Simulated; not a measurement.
# Tb2O4, r2SCAN: a self-consistent calculation at fixed positions

Program: an electronic-structure code (development build), plane waves with its own PAW datasets. The cell is a known structure type with other elements put in, at an estimated volume. It was generated, and needn't be a real material.

## Input

Lengths are in Å, energies in eV and positions fractional. Keys for the starting density, mixing and convergence are left out.

```yaml
crystal:
  lattice:
    - [2.55419315, 2.55419315, 0.0]
    - [-2.55419315, 2.55419315, 0.0]
    - [0.0, 0.0, 5.10838629]
  atoms:
    - { symbol: Tb, position: [0.0, 0.0, 0.0], spin: 7.0 }
    - { symbol: Tb, position: [0.5, 0.5, 0.5], spin: -7.0 }
    - { symbol: O, position: [0.5, 0.0, 0.25] }
    - { symbol: O, position: [0.0, 0.5, 0.75] }
    - { symbol: O, position: [0.5, 0.0, 0.75] }
    - { symbol: O, position: [0.0, 0.5, 0.25] }
kpoints:
  mp_grid: { grid: [5, 5, 4], shift: [0.0, 0.0, 0.0] }
magnetization:
  spin_polarized: true
scf:
  occupations: { method: fermi_dirac }
hamiltonian:
  pseudopotentials: { kind: paw }
  xc: r2scan
basis:
  ecutwfc: 500
```

## Result

- Free energy: -22197.6700 eV per cell, -3699.6117 eV per atom (its zero depends on the PAW datasets)
- Energy extrapolated to zero smearing: -22197.6680 eV per cell
- Valence electrons: 62
- k-points at the start of the run: 18
- Spin: collinear
- Total spin moment of the cell: about 0.0 μB

Electrons near each atom are the smooth valence density's integral over a sphere (radii in Å: Tb 1.40, O 0.95). The spheres may overlap, only waves up to 11 Å⁻¹ are summed, and the values aren't ionic charges. The spin moments are the program's own, from other spheres that don't overlap.

| Atom | Electrons | Spin moment, μB |
|---|---|---|
| Tb 1 | 17.04 | 6.42 |
| Tb 2 | 17.04 | -6.42 |
| O 3 | 5.82 | 0.00 |
| O 4 | 5.82 | 0.00 |
| O 5 | 5.82 | 0.00 |
| O 6 | 5.82 | 0.00 |

Long-wave Fourier components of the smooth valence density, as its integral over the cell times exp(-iG·r), in electrons:

| h k l | d, Å | Re | Im |
|---|---|---|---|
| 0 1 1 | 2.949 | 22.5 | 0.00 |
| 0 1 -1 | 2.949 | 22.5 | 0.00 |
| 1 0 1 | 2.949 | 22.5 | 0.00 |
| 1 0 -1 | 2.949 | 22.5 | 0.00 |
| 1 1 0 | 2.554 | 3.53 | 0.00 |
| 1 -1 0 | 2.554 | 3.53 | 0.00 |
| 0 0 2 | 2.554 | 3.53 | 0.00 |
| 0 2 0 | 1.806 | 23.3 | 0.00 |
| 2 0 0 | 1.806 | 23.3 | 0.00 |
| 1 1 2 | 1.806 | 23.3 | 0.00 |
| 1 1 -2 | 1.806 | 23.3 | 0.00 |
| 1 -1 2 | 1.806 | 23.3 | 0.00 |
| 1 -1 -2 | 1.806 | 23.3 | 0.00 |
| 1 2 1 | 1.540 | 9.46 | 0.00 |

This state isn't known to be the ground state. An open f shell has many self-consistent states, and a run often ends in a higher one.
